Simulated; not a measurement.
# Ag4Sb4S8, r2SCAN: a self-consistent calculation at fixed positions

Program: an electronic-structure code (development build), plane waves with its own PAW datasets. The cell is a slab in vacuum. It was generated, and needn't be a real material.

## Input

Lengths are in Å, energies in eV and positions fractional. Keys for the starting density, mixing and convergence are left out.

```yaml
crystal:
  lattice:
    - [4.236358, 0.0, 0.0]
    - [0.054467, -12.726091, 0.0]
    - [0.0, 0.0, 22.08642061]
  atoms:
    - { symbol: Ag, position: [0.739317, 0.802596, 0.53117517] }
    - { symbol: Ag, position: [0.653856, 0.286703, 0.54513491] }
    - { symbol: Ag, position: [0.154625, 0.549438, 0.53501389] }
    - { symbol: Ag, position: [0.081486, 0.036623, 0.53496138] }
    - { symbol: Sb, position: [0.147822, 0.376345, 0.40097615] }
    - { symbol: Sb, position: [0.650544, 0.134739, 0.39704251] }
    - { symbol: Sb, position: [0.722773, 0.633425, 0.38485186] }
    - { symbol: Sb, position: [0.227092, 0.872304, 0.40493256] }
    - { symbol: S, position: [0.077252, 0.368998, 0.61514814] }
    - { symbol: S, position: [0.029356, 0.222302, 0.4609968] }
    - { symbol: S, position: [0.257595, 0.73032, 0.45241582] }
    - { symbol: S, position: [0.322712, 0.858984, 0.60654692] }
    - { symbol: S, position: [0.83988, 0.629574, 0.59279281] }
    - { symbol: S, position: [0.871118, 0.949754, 0.47360568] }
    - { symbol: S, position: [0.477227, 0.457589, 0.47807776] }
    - { symbol: S, position: [0.547938, 0.133211, 0.60345164] }
kpoints:
  mp_grid: { grid: [4, 2, 1], shift: [0.5, 0.5, 0.0] }
magnetization:
  spin_polarized: false
scf:
  occupations: { method: fermi_dirac, width: 0.0691 }
  lower_state_search: "off"
hamiltonian:
  pseudopotentials: { kind: paw }
  xc: r2scan
efield:
  axis: 3
  dipole_correction: true
basis:
  ecutwfc: 500
```

## Result

- Free energy: -63647.5666 eV per cell, -3977.9729 eV per atom (its zero depends on the PAW datasets)
- Energy extrapolated to zero smearing: -63647.4581 eV per cell
- Valence electrons: 184
- k-points at the start of the run: 4
- Spin: not polarised

Electrons near each atom are the smooth valence density's integral over a sphere (radii in Å: Ag 1.40, Sb 1.40, S 1.32). The spheres may overlap, only waves up to 11 Å⁻¹ are summed, and the values aren't ionic charges.

| Atom | Electrons |
|---|---|
| Ag 1 | 18.06 |
| Ag 2 | 18.00 |
| Ag 3 | 18.41 |
| Ag 4 | 18.34 |
| Sb 5 | 13.02 |
| Sb 6 | 12.93 |
| Sb 7 | 12.81 |
| Sb 8 | 13.40 |
| S 9 | 4.89 |
| S 10 | 5.38 |
| S 11 | 5.54 |
| S 12 | 4.93 |
| S 13 | 5.28 |
| S 14 | 6.01 |
| S 15 | 5.44 |
| S 16 | 5.04 |

Long-wave Fourier components of the smooth valence density, as the integral over the cell of the density times exp(-iG·r), in electrons:

| h k l | d, Å | Re | Im |
|---|---|---|---|
| 0 0 1 | 22.086 | -162 | -8.91 |
| 0 1 0 | 12.726 | 1.66 | 1.56 |
| 0 0 2 | 11.043 | 107 | 9.47 |
| 0 1 1 | 11.027 | 0.12 | -0.97 |
| 0 1 -1 | 11.027 | -4.90 | -2.36 |
| 0 1 2 | 8.341 | 0.56 | 1.71 |
| 0 1 -2 | 8.341 | 7.27 | 2.45 |
| 0 0 3 | 7.362 | -43.0 | 1.86 |
| 0 1 3 | 6.373 | -2.59 | -4.05 |
| 0 1 -3 | 6.373 | -6.96 | -1.90 |
| 0 2 0 | 6.363 | -6.14 | 3.17 |
| 0 2 1 | 6.114 | 2.24 | -2.36 |
| 0 2 -1 | 6.114 | 6.66 | -5.19 |
| 0 0 4 | 5.522 | -5.57 | -22.2 |

This state isn't known to be the ground state.
